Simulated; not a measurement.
# SbLi2O6Nd, PBE: a self-consistent calculation at fixed positions

Program: an electronic-structure code (development build), plane waves with its own PAW datasets. The cell is a known structure type with other elements put in, at an estimated volume. It was generated, and needn't be a real material.

## Input

Lengths are in Å, energies in eV and positions fractional. Keys for the starting density, mixing and convergence are left out.

```yaml
crystal:
  lattice:
    - [0.0, 3.7871683, 3.7871683]
    - [3.7871683, 0.0, 3.7871683]
    - [3.7871683, 3.7871683, 0.0]
  atoms:
    - { symbol: Sb, position: [0.0, 0.0, 0.0] }
    - { symbol: Li, position: [0.25, 0.25, 0.25] }
    - { symbol: Li, position: [0.75, 0.75, 0.75] }
    - { symbol: O, position: [0.765, 0.235, 0.235] }
    - { symbol: O, position: [0.235, 0.765, 0.235] }
    - { symbol: O, position: [0.235, 0.765, 0.765] }
    - { symbol: O, position: [0.765, 0.235, 0.765] }
    - { symbol: O, position: [0.235, 0.235, 0.765] }
    - { symbol: O, position: [0.765, 0.765, 0.235] }
    - { symbol: Nd, position: [0.5, 0.5, 0.5] }
kpoints:
  mp_grid: { grid: [4, 4, 4], shift: [0.0, 0.0, 0.0] }
magnetization:
  spin_polarized: true
scf:
  occupations: { method: fermi_dirac }
hamiltonian:
  pseudopotentials: { kind: paw }
  xc: pbe
basis:
  ecutwfc: 420
```

## Result

- Free energy: -17627.0998 eV per cell, -1762.7100 eV per atom (its zero depends on the PAW datasets)
- Energy extrapolated to zero smearing: -17627.0945 eV per cell
- Valence electrons: 71
- k-points at the start of the run: 8
- Spin: collinear
- Total spin moment of the cell: about 1.0 μB

Electrons near each atom are the smooth valence density's integral over a sphere (radii in Å: Sb 1.40, Li 1.40, O 0.95, Nd 1.40). The spheres may overlap, only waves up to 11 Å⁻¹ are summed, and the values aren't ionic charges. The spin moments are the program's own, from other spheres that don't overlap.

| Atom | Electrons | Spin moment, μB |
|---|---|---|
| Sb 1 | 16.33 | -0.01 |
| Li 2 | 2.36 | 0.00 |
| Li 3 | 2.36 | 0.00 |
| O 4 | 5.92 | -0.05 |
| O 5 | 5.92 | -0.05 |
| O 6 | 5.92 | -0.05 |
| O 7 | 5.92 | -0.05 |
| O 8 | 5.92 | -0.05 |
| O 9 | 5.92 | -0.05 |
| Nd 10 | 12.77 | 1.21 |

Long-wave Fourier components of the smooth valence density, as its integral over the cell times exp(-iG·r), in electrons:

| h k l | d, Å | Re | Im |
|---|---|---|---|
| 0 1 0 | 4.373 | 4.66 | 0.00 |
| 1 0 0 | 4.373 | 4.66 | 0.00 |
| 1 1 1 | 4.373 | 4.66 | 0.00 |
| 0 0 1 | 4.373 | 4.66 | 0.00 |
| 1 1 0 | 3.787 | 25.0 | 0.00 |
| 0 1 1 | 3.787 | 25.0 | 0.00 |
| 1 0 1 | 3.787 | 25.0 | 0.00 |
| 1 2 1 | 2.678 | 8.75 | 0.00 |
| 1 -1 0 | 2.678 | 8.75 | 0.00 |
| 2 1 1 | 2.678 | 8.75 | 0.00 |
| 0 1 -1 | 2.678 | 8.75 | 0.00 |
| 1 0 -1 | 2.678 | 8.75 | 0.00 |
| 1 1 2 | 2.678 | 8.75 | 0.00 |
| 0 2 1 | 2.284 | 2.11 | 0.00 |

This state isn't known to be the ground state. An open f shell has many self-consistent states, and a run often ends in a higher one.
